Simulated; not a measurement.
# Ba2Zn2F8, PBE: a self-consistent calculation at fixed positions

Program: an electronic-structure code (development build), plane waves with its own PAW datasets. The cell is a slab in vacuum. It was generated, and needn't be a real material.

## Input

Lengths are in Å, energies in eV and positions fractional. Keys for the starting density, mixing and convergence are left out.

```yaml
crystal:
  lattice:
    - [5.887885, 0.0, 0.0]
    - [0.004348, 4.217192, 0.0]
    - [0.0, 0.0, 23.44334767]
  atoms:
    - { symbol: Ba, position: [0.538308, 0.891919, 0.3625762] }
    - { symbol: Ba, position: [0.033988, 0.379748, 0.49244355] }
    - { symbol: Zn, position: [0.005096, 0.869882, 0.6374238] }
    - { symbol: Zn, position: [0.500677, 0.882105, 0.53009442] }
    - { symbol: F, position: [0.796065, 0.386313, 0.39282988] }
    - { symbol: F, position: [0.298041, 0.873817, 0.46107936] }
    - { symbol: F, position: [0.275251, 0.388207, 0.37412692] }
    - { symbol: F, position: [0.777476, 0.874368, 0.47654935] }
    - { symbol: F, position: [0.672227, 0.864931, 0.6040657] }
    - { symbol: F, position: [0.170288, 0.876141, 0.56587921] }
    - { symbol: F, position: [0.996844, 0.380517, 0.63189982] }
    - { symbol: F, position: [0.486913, 0.386164, 0.53701385] }
kpoints:
  mp_grid: { grid: [3, 4, 1], shift: [0.0, 0.0, 0.0] }
magnetization:
  spin_polarized: false
scf:
  occupations: { method: fermi_dirac }
  lower_state_search: "off"
hamiltonian:
  pseudopotentials: { kind: paw }
  xc: pbe
efield:
  axis: 3
  dipole_correction: true
basis:
  ecutwfc: 420
```

## Result

- Free energy: -25015.8539 eV per cell, -2084.6545 eV per atom (its zero depends on the PAW datasets)
- Energy extrapolated to zero smearing: -25015.8538 eV per cell
- Valence electrons: 100
- k-points at the start of the run: 7
- Spin: not polarised

Electrons near each atom are the smooth valence density's integral over a sphere (radii in Å: Ba 1.40, Zn 1.40, F 0.96). The spheres may overlap, only waves up to 11 Å⁻¹ are summed, and the values aren't ionic charges.

| Atom | Electrons |
|---|---|
| Ba 1 | 7.32 |
| Ba 2 | 7.33 |
| Zn 3 | 11.06 |
| Zn 4 | 11.40 |
| F 5 | 6.67 |
| F 6 | 6.71 |
| F 7 | 6.66 |
| F 8 | 6.71 |
| F 9 | 6.67 |
| F 10 | 6.71 |
| F 11 | 6.64 |
| F 12 | 6.69 |

Long-wave Fourier components of the smooth valence density, as its integral over the cell times exp(-iG·r), in electrons:

| h k l | d, Å | Re | Im |
|---|---|---|---|
| 0 0 1 | 23.443 | -83.2 | 5.16 |
| 0 0 2 | 11.722 | 43.2 | -8.55 |
| 0 0 3 | 7.814 | -3.78 | 9.07 |
| 1 0 0 | 5.888 | 0.03 | -0.45 |
| 0 0 4 | 5.861 | -14.9 | -7.07 |
| 1 0 1 | 5.710 | 1.55 | 14.1 |
| 1 0 -1 | 5.710 | 3.89 | -12.2 |
| 1 0 2 | 5.261 | -7.98 | -16.9 |
| 1 0 -2 | 5.261 | -10.1 | 12.3 |
| 1 0 3 | 4.702 | 15.1 | 5.51 |
| 1 0 -3 | 4.702 | 13.4 | 1.78 |
| 0 0 5 | 4.689 | 8.83 | 4.31 |
| 0 1 0 | 4.217 | 12.1 | 14.3 |
| 1 0 4 | 4.154 | -17.8 | 12.2 |

This state isn't known to be the ground state.
